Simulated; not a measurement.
# Li6Ce2Au4, r2SCAN: a self-consistent calculation at fixed positions

Program: an electronic-structure code (development build), plane waves with its own PAW datasets. The cell is a known structure type with other elements put in, at an estimated volume. It was generated, and needn't be a real material.

## Input

Lengths are in Å, energies in eV and positions fractional. Keys for the starting density, mixing and convergence are left out.

```yaml
crystal:
  lattice:
    - [0.0, 7.55444205, 0.0]
    - [4.36156156, 0.0, 0.0]
    - [0.0, 0.0, 6.9702966]
  atoms:
    - { symbol: Li, position: [0.33335, 0.99995, 0.647] }
    - { symbol: Li, position: [0.83335, 0.49995, 0.647] }
    - { symbol: Li, position: [0.16665, 0.50005, 0.353] }
    - { symbol: Li, position: [0.66665, 5.0e-05, 0.353] }
    - { symbol: Li, position: [0.0, 0.0, 0.5] }
    - { symbol: Li, position: [0.5, 0.5, 0.5] }
    - { symbol: Ce, position: [0.0, 0.0, 0.0], spin: 1.0 }
    - { symbol: Ce, position: [0.5, 0.5, 0.0], spin: -1.0 }
    - { symbol: Au, position: [0.33335, 0.99995, 0.25328] }
    - { symbol: Au, position: [0.83335, 0.49995, 0.25328] }
    - { symbol: Au, position: [0.16665, 0.50005, 0.74672] }
    - { symbol: Au, position: [0.66665, 5.0e-05, 0.74672] }
kpoints:
  mp_grid: { grid: [3, 4, 3], shift: [0.0, 0.5, 0.0] }
magnetization:
  spin_polarized: true
scf:
  occupations: { method: methfessel_paxton, width: 0.1496 }
hamiltonian:
  pseudopotentials: { kind: paw }
  xc: r2scan
basis:
  ecutwfc: 500
```

## Result

- Free energy: -67070.3704 eV per cell, -5589.1975 eV per atom (its zero depends on the PAW datasets)
- Energy extrapolated to zero smearing: -67070.3730 eV per cell
- Valence electrons: 118
- k-points at the start of the run: 18
- Spin: collinear
- Total spin moment of the cell: about 0.0 μB

Electrons near each atom are the smooth valence density's integral over a sphere (radii in Å: Li 1.40, Ce 1.40, Au 1.40). The spheres may overlap, only waves up to 11 Å⁻¹ are summed, and the values aren't ionic charges. The spin moments are the program's own, from other spheres that don't overlap.

| Atom | Electrons | Spin moment, μB |
|---|---|---|
| Li 1 | 2.92 | 0.00 |
| Li 2 | 2.92 | 0.00 |
| Li 3 | 2.92 | 0.00 |
| Li 4 | 2.92 | 0.00 |
| Li 5 | 2.66 | 0.00 |
| Li 6 | 2.66 | 0.00 |
| Ce 7 | 9.29 | 1.05 |
| Ce 8 | 9.29 | -1.05 |
| Au 9 | 17.94 | 0.00 |
| Au 10 | 17.94 | 0.00 |
| Au 11 | 17.94 | 0.00 |
| Au 12 | 17.94 | 0.00 |

Long-wave Fourier components of the smooth valence density, as its integral over the cell times exp(-iG·r), in electrons:

| h k l | d, Å | Re | Im |
|---|---|---|---|
| 0 0 1 | 6.970 | 6.45 | 0.00 |
| 1 1 0 | 3.777 | -15.3 | 0.00 |
| 1 -1 0 | 3.777 | -15.3 | 0.00 |
| 2 0 0 | 3.777 | -15.3 | 0.00 |
| 0 0 2 | 3.485 | -39.7 | 0.00 |
| 1 1 1 | 3.321 | -29.0 | 0.00 |
| 1 1 -1 | 3.321 | 48.3 | 0.00 |
| 1 -1 1 | 3.321 | -29.0 | 0.00 |
| 1 -1 -1 | 3.321 | 48.3 | 0.00 |
| 2 0 1 | 3.321 | 48.4 | 0.00 |
| 2 0 -1 | 3.321 | -29.1 | 0.00 |
| 1 1 2 | 2.561 | 26.7 | 0.00 |
| 1 1 -2 | 2.561 | 35.2 | 0.00 |
| 1 -1 2 | 2.561 | 26.7 | 0.00 |

This state isn't known to be the ground state. An open f shell has many self-consistent states, and a run often ends in a higher one.
